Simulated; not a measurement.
# YAs, PBE: a self-consistent calculation at fixed positions

Program: an electronic-structure code (development build), plane waves with its own PAW datasets. The cell matches entry 7222977 of the Crystallography Open Database, at 1.004 times its volume per atom.

## Input

Lengths are in Å, energies in eV and positions fractional. Keys for the starting density, mixing and convergence are left out.

```yaml
crystal:
  lattice:
    - [0.0, 2.909244, 2.909244]
    - [2.909244, 0.0, 2.909244]
    - [2.909244, 2.909244, 0.0]
  atoms:
    - { symbol: "Y", position: [0.5, 0.5, 0.5] }
    - { symbol: As, position: [0.0, 0.0, 0.0] }
kpoints:
  mp_grid: { grid: [5, 5, 5], shift: [0.0, 0.0, 0.0] }
magnetization:
  spin_polarized: false
scf:
  occupations: { method: fermi_dirac, width: 0.0127 }
  lower_state_search: "off"
hamiltonian:
  pseudopotentials: { kind: paw }
  xc: pbe
basis:
  ecutwfc: 420
```

## Result

- Free energy: -8707.9280 eV per cell, -4353.9640 eV per atom (its zero depends on the PAW datasets)
- Energy extrapolated to zero smearing: -8707.9275 eV per cell
- Valence electrons: 26
- k-points at the start of the run: 10
- Spin: not polarised

Electrons near each atom are the smooth valence density's integral over a sphere (radii in Å: Y 1.40, As 1.40). The spheres may overlap, only waves up to 11 Å⁻¹ are summed, and the values aren't ionic charges.

| Atom | Electrons |
|---|---|
| Y 1 | 8.83 |
| As 2 | 14.23 |

Long-wave Fourier components of the smooth valence density, as its integral over the cell times exp(-iG·r), in electrons:

| h k l | d, Å | Re | Im |
|---|---|---|---|
| 0 0 1 | 3.359 | 4.99 | 0.00 |
| 0 1 0 | 3.359 | 4.99 | 0.00 |
| 1 0 0 | 3.359 | 4.99 | 0.00 |
| 1 1 1 | 3.359 | 4.99 | 0.00 |
| 0 1 1 | 2.909 | 14.9 | 0.00 |
| 1 0 1 | 2.909 | 14.9 | 0.00 |
| 1 1 0 | 2.909 | 14.9 | 0.00 |
| 0 1 -1 | 2.057 | 10.3 | 0.00 |
| 1 0 -1 | 2.057 | 10.3 | 0.00 |
| 1 1 2 | 2.057 | 10.3 | 0.00 |
| 1 2 1 | 2.057 | 10.3 | 0.00 |
| 1 -1 0 | 2.057 | 10.3 | 0.00 |
| 2 1 1 | 2.057 | 10.3 | 0.00 |
| 0 1 2 | 1.754 | 4.00 | 0.00 |

This state isn't known to be the ground state.
